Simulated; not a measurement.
# Cu2Si2Yb2, r2SCAN: a self-consistent calculation at fixed positions

Program: an electronic-structure code (development build), plane waves with its own PAW datasets. The cell is disordered. It was generated, and needn't be a real material.

## Input

Lengths are in Å, energies in eV and positions fractional. Keys for the starting density, mixing and convergence are left out.

```yaml
crystal:
  lattice:
    - [4.691385, -0.842435, -0.158025]
    - [0.074557, 5.106304, -0.711351]
    - [-0.44995, 0.389928, 4.690282]
  atoms:
    - { symbol: Cu, position: [0.161312, 0.747075, 0.699167], spin: 1.0 }
    - { symbol: Cu, position: [0.082906, 0.604318, 0.17906], spin: 1.0 }
    - { symbol: Si, position: [0.570306, 0.699979, 0.433632] }
    - { symbol: Si, position: [0.772932, 0.918601, 0.001388] }
    - { symbol: Yb, position: [0.511838, 0.389022, 0.931079], spin: 1.0 }
    - { symbol: Yb, position: [0.920439, 0.191209, 0.523453], spin: 1.0 }
kpoints:
  mp_grid: { grid: [4, 4, 4], shift: [0.0, 0.0, 0.5] }
magnetization:
  spin_polarized: true
scf:
  occupations: { method: fermi_dirac }
  lower_state_search: "off"
hamiltonian:
  pseudopotentials: { kind: paw }
  xc: r2scan
basis:
  ecutwfc: 500
```

## Result

- Free energy: -42151.9982 eV per cell, -7025.3330 eV per atom (its zero depends on the PAW datasets)
- Energy extrapolated to zero smearing: -42151.9095 eV per cell
- Valence electrons: 94
- k-points at the start of the run: 32
- Spin: collinear, with every site's spin moment under 0.01 μB

Electrons near each atom are the smooth valence density's integral over a sphere (radii in Å: Cu 1.40, Si 1.40, Yb 1.40). The spheres may overlap, only waves up to 11 Å⁻¹ are summed, and the values aren't ionic charges.

| Atom | Electrons |
|---|---|
| Cu 1 | 18.63 |
| Cu 2 | 18.74 |
| Si 3 | 3.36 |
| Si 4 | 3.39 |
| Yb 5 | 22.21 |
| Yb 6 | 22.20 |

Long-wave Fourier components of the smooth valence density, as its integral over the cell times exp(-iG·r), in electrons:

| h k l | d, Å | Re | Im |
|---|---|---|---|
| 0 1 0 | 5.076 | -20.8 | -0.89 |
| 0 0 1 | 4.665 | 0.63 | 11.1 |
| 1 0 0 | 4.656 | 19.4 | -8.18 |
| 1 -1 0 | 3.756 | -16.4 | -2.04 |
| 0 1 -1 | 3.582 | -24.1 | -1.62 |
| 1 0 -1 | 3.579 | -31.2 | 3.44 |
| 0 1 1 | 3.305 | -20.3 | 10.6 |
| 1 1 0 | 3.178 | 33.1 | 20.8 |
| 1 0 1 | 3.071 | -21.6 | -13.8 |
| 1 -1 -1 | 3.020 | 2.41 | -30.4 |
| 1 -1 1 | 2.839 | 17.9 | -18.7 |
| 1 1 -1 | 2.838 | -8.30 | -0.09 |
| 0 2 0 | 2.538 | -18.1 | -8.72 |
| 1 1 1 | 2.457 | -4.21 | 42.0 |

This state isn't known to be the ground state.
